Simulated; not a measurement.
# Ru2Bi4, BLYP: a self-consistent calculation at fixed positions

Program: an electronic-structure code (development build), plane waves with its own PAW datasets. The cell is a known structure type with other elements put in, at an estimated volume. It was generated, and needn't be a real material.

## Input

Lengths are in Å, energies in eV and positions fractional. Keys for the starting density, mixing and convergence are left out.

```yaml
crystal:
  lattice:
    - [0.0, 4.105319, 0.0]
    - [6.505065, -2.052659, 0.0]
    - [1.067423, 0.0, -5.497436]
  atoms:
    - { symbol: Ru, position: [0.23124, 0.46248, 0.6517] }
    - { symbol: Ru, position: [0.76876, 0.53752, 0.3483] }
    - { symbol: Bi, position: [0.41717, 0.83434, 0.3019] }
    - { symbol: Bi, position: [0.58283, 0.16566, 0.6981] }
    - { symbol: Bi, position: [0.15928, 0.31856, 0.17996] }
    - { symbol: Bi, position: [0.84072, 0.68144, 0.82004] }
kpoints:
  mp_grid: { grid: [5, 3, 4], shift: [0.5, 0.5, 0.0] }
magnetization:
  spin_polarized: false
scf:
  occupations: { method: gaussian, width: 0.2517 }
  lower_state_search: "off"
hamiltonian:
  pseudopotentials: { kind: paw }
  xc: blyp
basis:
  ecutwfc: 420
```

## Result

- Free energy: -61484.5330 eV per cell, -10247.4222 eV per atom (its zero depends on the PAW datasets)
- Energy extrapolated to zero smearing: -61484.4579 eV per cell
- Valence electrons: 92
- k-points at the start of the run: 31
- Spin: not polarised

Electrons near each atom are the smooth valence density's integral over a sphere (radii in Å: Ru 1.40, Bi 1.40). The spheres may overlap, only waves up to 11 Å⁻¹ are summed, and the values aren't ionic charges.

| Atom | Electrons |
|---|---|
| Ru 1 | 15.33 |
| Ru 2 | 15.33 |
| Bi 3 | 12.91 |
| Bi 4 | 12.91 |
| Bi 5 | 12.93 |
| Bi 6 | 12.93 |

Long-wave Fourier components of the smooth valence density, as its integral over the cell times exp(-iG·r), in electrons:

| h k l | d, Å | Re | Im |
|---|---|---|---|
| 0 1 0 | 6.386 | -25.4 | 0.00 |
| 0 0 1 | 5.497 | -13.2 | 0.00 |
| 0 1 1 | 4.625 | 11.6 | 0.00 |
| 1 -1 0 | 3.908 | -3.76 | 0.00 |
| 1 0 0 | 3.908 | -3.76 | 0.00 |
| 0 1 -1 | 3.822 | 2.08 | 0.00 |
| 1 0 1 | 3.277 | 3.10 | 0.00 |
| 1 -1 -1 | 3.277 | 3.10 | 0.00 |
| 0 2 0 | 3.193 | -0.91 | 0.00 |
| 1 0 -1 | 3.101 | 10.9 | 0.00 |
| 1 -1 1 | 3.101 | 10.9 | 0.00 |
| 0 2 1 | 3.022 | 4.85 | 0.00 |
| 1 1 0 | 2.955 | -22.2 | 0.00 |
| 1 -2 0 | 2.955 | -22.2 | 0.00 |

This state isn't known to be the ground state.
